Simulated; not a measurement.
# VCl2, PBE with spin-orbit coupling: a self-consistent calculation at fixed positions

Program: an electronic-structure code (development build), plane waves with its own PAW datasets. The cell is a known structure type with other elements put in, at an estimated volume. It was generated, and needn't be a real material.

## Input

Lengths are in Å, energies in eV and positions fractional. Keys for the starting density, mixing and convergence are left out.

```yaml
crystal:
  lattice:
    - [1.12523902, -3.46005351, 0.0]
    - [0.0, 1.9129931, -3.09493183]
    - [5.88235604, 0.0, 0.0]
  atoms:
    - { symbol: V, position: [0.0, 0.0, 0.0], spin: 2, spin_axis: [1.0, 0.0, 0.0] }
    - { symbol: Cl, position: [0.5, 0.75, 0.75] }
    - { symbol: Cl, position: [0.5, 0.25, 0.25] }
kpoints:
  mp_grid: { grid: [6, 6, 4], shift: [0.0, 0.0, 0.5] }
magnetization:
  noncollinear: true
  spin_orbit: true
scf:
  occupations: { method: fermi_dirac }
hamiltonian:
  pseudopotentials: { kind: paw_fr }
  xc: pbe
basis:
  ecutwfc: 420
```

## Result

- Free energy: -5074.8920 eV per cell, -1691.6307 eV per atom (its zero depends on the PAW datasets)
- Energy extrapolated to zero smearing: -5074.8912 eV per cell
- Valence electrons: 27
- k-points at the start of the run: 42
- Spin: spinor wavefunctions
- Total spin moment of the cell: about (3.0, 0.0, 0.0) μB

Electrons near each atom are the smooth valence density's integral over a sphere (radii in Å: V 1.40, Cl 1.28). The spheres may overlap, only waves up to 11 Å⁻¹ are summed, and the values aren't ionic charges. The spin moments are the program's own, under a smooth weight round each atom that overlaps its neighbours', so an atom can show some of a neighbour's spin and they needn't add up to the total.

| Atom | Electrons | Spin moment (x, y, z), μB |
|---|---|---|
| V 1 | 11.96 | 2.39, 0.00, 0.00 |
| Cl 2 | 6.27 | 0.06, 0.00, 0.00 |
| Cl 3 | 6.27 | 0.06, 0.00, 0.00 |

Long-wave Fourier components of the smooth valence density, as the integral over the cell of the density times exp(-iG·r), in electrons:

| h k l | d, Å | Re | Im |
|---|---|---|---|
| 0 0 1 | 5.495 | 11.1 | 0.00 |
| 0 1 0 | 3.095 | 8.52 | 0.00 |
| 1 -1 0 | 3.095 | 8.52 | 0.00 |
| 1 0 1 | 3.095 | 8.52 | 0.00 |
| 1 0 0 | 2.943 | 1.43 | 0.00 |
| 0 1 1 | 2.943 | 1.43 | 0.00 |
| 1 -1 1 | 2.943 | 1.43 | 0.00 |
| 0 0 2 | 2.747 | 1.80 | 0.00 |
| 1 -1 -1 | 2.503 | 12.4 | 0.00 |
| 0 1 -1 | 2.503 | 12.4 | 0.00 |
| 1 0 2 | 2.503 | 12.4 | 0.00 |
| 1 0 -1 | 2.278 | 6.61 | 0.00 |
| 0 1 2 | 2.278 | 6.61 | 0.00 |
| 1 -1 2 | 2.278 | 6.61 | 0.00 |

This state isn't known to be the ground state.
